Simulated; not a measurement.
# HoAu3, PBE: a self-consistent calculation at fixed positions

Program: an electronic-structure code (development build), plane waves with its own PAW datasets. The cell is a known structure type with other elements put in, then strained and with its atoms displaced. It was generated, and needn't be a real material.

## Input

Lengths are in Å, energies in eV and positions fractional. Keys for the starting density, mixing and convergence are left out.

```yaml
crystal:
  lattice:
    - [4.156483, -0.01269, -0.003042]
    - [-0.01269, 4.157111, 0.003341]
    - [-0.003042, 0.003341, 4.146557]
  atoms:
    - { symbol: Ho, position: [0.0358, 0.013256, 0.984212] }
    - { symbol: Au, position: [0.976312, 0.509522, 0.483323] }
    - { symbol: Au, position: [0.527237, 0.013383, 0.535607] }
    - { symbol: Au, position: [0.496622, 0.500673, 0.010383] }
kpoints:
  mp_grid: { grid: [4, 4, 4], shift: [0.5, 0.5, 0.5] }
magnetization:
  spin_polarized: false
scf:
  occupations: { method: fermi_dirac }
  lower_state_search: "off"
hamiltonian:
  pseudopotentials: { kind: paw }
  xc: pbe
basis:
  ecutwfc: 420
```

## Result

- Free energy: -50766.2577 eV per cell, -12691.5644 eV per atom (its zero depends on the PAW datasets)
- Energy extrapolated to zero smearing: -50765.9074 eV per cell
- Valence electrons: 78
- k-points at the start of the run: 32
- Spin: not polarised

Electrons near each atom are the smooth valence density's integral over a sphere (radii in Å: Ho 1.40, Au 1.40). The spheres may overlap, only waves up to 11 Å⁻¹ are summed, and the values aren't ionic charges.

| Atom | Electrons |
|---|---|
| Ho 1 | 19.20 |
| Au 2 | 17.98 |
| Au 3 | 18.00 |
| Au 4 | 17.99 |

Long-wave Fourier components of the smooth valence density, as its integral over the cell times exp(-iG·r), in electrons:

| h k l | d, Å | Re | Im |
|---|---|---|---|
| 0 1 0 | 4.157 | 1.58 | -1.65 |
| 1 0 0 | 4.156 | 1.32 | 0.68 |
| 0 0 1 | 4.146 | 2.01 | 2.39 |
| 1 -1 0 | 2.948 | 2.08 | -2.97 |
| 0 1 1 | 2.938 | 2.49 | 5.03 |
| 1 0 -1 | 2.938 | 1.27 | -5.15 |
| 0 1 -1 | 2.933 | 1.69 | -6.66 |
| 1 0 1 | 2.933 | 1.31 | -8.50 |
| 1 1 0 | 2.930 | 1.72 | -1.97 |
| 1 -1 -1 | 2.405 | 38.6 | 0.32 |
| 1 -1 1 | 2.400 | 38.1 | -0.84 |
| 1 1 1 | 2.393 | 37.4 | -5.27 |
| 1 1 -1 | 2.393 | 37.9 | -4.19 |
| 0 2 0 | 2.079 | 32.0 | -3.84 |

This state isn't known to be the ground state.
